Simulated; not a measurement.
# Ru2Ce2Si2, r2SCAN: a self-consistent calculation at fixed positions

Program: an electronic-structure code (development build), plane waves with its own PAW datasets. The cell matches entry 1536468 of the Crystallography Open Database, at 1.013 times its volume per atom.

## Input

Lengths are in Å, energies in eV and positions fractional. Keys for the starting density, mixing and convergence are left out.

```yaml
crystal:
  lattice:
    - [4.21528659, 0.0, 0.0]
    - [0.0, 4.21528659, 0.0]
    - [0.0, 0.0, 6.92403758]
  atoms:
    - { symbol: Ru, position: [0.75, 0.25, 0.0] }
    - { symbol: Ru, position: [0.25, 0.75, 0.0] }
    - { symbol: Ce, position: [0.25, 0.25, 0.676] }
    - { symbol: Ce, position: [0.75, 0.75, 0.324] }
    - { symbol: Si, position: [0.25, 0.25, 0.173] }
    - { symbol: Si, position: [0.75, 0.75, 0.827] }
kpoints:
  mp_grid: { grid: [4, 4, 3], shift: [0.0, 0.0, 0.0] }
magnetization:
  spin_polarized: true
scf:
  occupations: { method: fermi_dirac }
hamiltonian:
  pseudopotentials: { kind: paw }
  xc: r2scan
basis:
  ecutwfc: 500
```

## Result

- Free energy: -26244.0255 eV per cell, -4374.0042 eV per atom (its zero depends on the PAW datasets)
- Energy extrapolated to zero smearing: -26243.9194 eV per cell
- Valence electrons: 64
- k-points at the start of the run: 12
- Spin: collinear
- Total spin moment of the cell: about 2.6 μB

Electrons near each atom are the smooth valence density's integral over a sphere (radii in Å: Ru 1.40, Ce 1.40, Si 1.40). The spheres may overlap, only waves up to 11 Å⁻¹ are summed, and the values aren't ionic charges. The spin moments are the program's own, from other spheres that don't overlap.

| Atom | Electrons | Spin moment, μB |
|---|---|---|
| Ru 1 | 15.47 | -0.04 |
| Ru 2 | 15.47 | -0.04 |
| Ce 3 | 9.35 | 0.99 |
| Ce 4 | 9.35 | 0.99 |
| Si 5 | 3.80 | -0.01 |
| Si 6 | 3.80 | -0.01 |

Long-wave Fourier components of the smooth valence density, as its integral over the cell times exp(-iG·r), in electrons:

| h k l | d, Å | Re | Im |
|---|---|---|---|
| 0 0 1 | 6.924 | 23.3 | 0.00 |
| 0 1 1 | 3.600 | 7.69 | 0.00 |
| 0 1 -1 | 3.600 | -7.69 | 0.00 |
| 1 0 1 | 3.600 | 7.69 | 0.00 |
| 1 0 -1 | 3.600 | -7.69 | 0.00 |
| 0 0 2 | 3.462 | 13.0 | 0.00 |
| 1 1 0 | 2.981 | 8.15 | 0.00 |
| 1 -1 0 | 2.981 | -8.15 | 0.00 |
| 1 1 1 | 2.738 | 20.4 | 0.00 |
| 1 1 -1 | 2.738 | 20.4 | 0.00 |
| 1 -1 1 | 2.738 | -20.4 | 0.00 |
| 1 -1 -1 | 2.738 | -20.4 | 0.00 |
| 0 1 2 | 2.675 | -6.96 | 0.00 |
| 0 1 -2 | 2.675 | 6.96 | 0.00 |

This state isn't known to be the ground state. An open f shell has many self-consistent states, and a run often ends in a higher one.
